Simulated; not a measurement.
# Pd4In2Dy2, PBE: a self-consistent calculation at fixed positions

Program: an electronic-structure code (development build), plane waves with its own PAW datasets. The cell matches entry 1524285 of the Crystallography Open Database, at 1.048 times its volume per atom.

## Input

Lengths are in Å, energies in eV and positions fractional. Keys for the starting density, mixing and convergence are left out.

```yaml
crystal:
  lattice:
    - [0.0, 6.82532203, 6.82532203]
    - [3.41266101, 0.0, 3.41266101]
    - [3.41266101, 3.41266101, 0.0]
  atoms:
    - { symbol: Pd, position: [0.125, 0.25, 0.25], spin: 1.0 }
    - { symbol: Pd, position: [0.625, 0.25, 0.25], spin: 1.0 }
    - { symbol: Pd, position: [0.375, 0.75, 0.75], spin: 1.0 }
    - { symbol: Pd, position: [0.875, 0.75, 0.75], spin: 1.0 }
    - { symbol: In, position: [0.0, 0.0, 0.0] }
    - { symbol: In, position: [0.5, 0.0, 0.0] }
    - { symbol: Dy, position: [0.25, 0.5, 0.5], spin: 5.0 }
    - { symbol: Dy, position: [0.75, 0.5, 0.5], spin: 5.0 }
kpoints:
  mp_grid: { grid: [3, 5, 5], shift: [0.5, 0.5, 0.5] }
magnetization:
  spin_polarized: true
scf:
  occupations: { method: fermi_dirac, width: 0.0155 }
hamiltonian:
  pseudopotentials: { kind: paw }
  xc: pbe
basis:
  ecutwfc: 420
```

## Result

- Free energy: -60303.7710 eV per cell, -7537.9714 eV per atom (its zero depends on the PAW datasets)
- Energy extrapolated to zero smearing: -60303.7592 eV per cell
- Valence electrons: 138
- k-points at the start of the run: 24
- Spin: collinear
- Total spin moment of the cell: about 9.7 μB

Electrons near each atom are the smooth valence density's integral over a sphere (radii in Å: Pd 1.40, In 1.40, Dy 1.40). The spheres may overlap, only waves up to 11 Å⁻¹ are summed, and the values aren't ionic charges. The spin moments are the program's own, from other spheres that don't overlap.

| Atom | Electrons | Spin moment, μB |
|---|---|---|
| Pd 1 | 17.25 | 0.02 |
| Pd 2 | 17.25 | 0.02 |
| Pd 3 | 17.25 | 0.02 |
| Pd 4 | 17.25 | 0.02 |
| In 5 | 11.50 | 0.01 |
| In 6 | 11.50 | 0.01 |
| Dy 7 | 17.87 | 4.71 |
| Dy 8 | 17.87 | 4.71 |

Long-wave Fourier components of the smooth valence density, as the integral over the cell of the density times exp(-iG·r), in electrons:

| h k l | d, Å | Re | Im |
|---|---|---|---|
| 2 0 0 | 3.941 | -11.2 | 0.00 |
| 0 0 1 | 3.941 | -11.2 | 0.00 |
| 0 1 0 | 3.941 | -11.2 | 0.00 |
| 2 1 1 | 3.941 | -11.2 | 0.00 |
| 0 1 1 | 3.413 | -7.09 | 0.00 |
| 2 0 1 | 3.413 | -7.07 | 0.00 |
| 2 1 0 | 3.413 | -7.07 | 0.00 |
| 2 0 -1 | 2.413 | 70.9 | 0.00 |
| 2 -1 0 | 2.413 | 70.9 | 0.00 |
| 4 1 1 | 2.413 | 70.9 | 0.00 |
| 0 1 -1 | 2.413 | 70.9 | 0.00 |
| 2 1 2 | 2.413 | 70.9 | 0.00 |
| 2 2 1 | 2.413 | 70.9 | 0.00 |
| 4 1 0 | 2.058 | -7.95 | 0.00 |

This state isn't known to be the ground state. An open f shell has many self-consistent states, and a run often ends in a higher one.
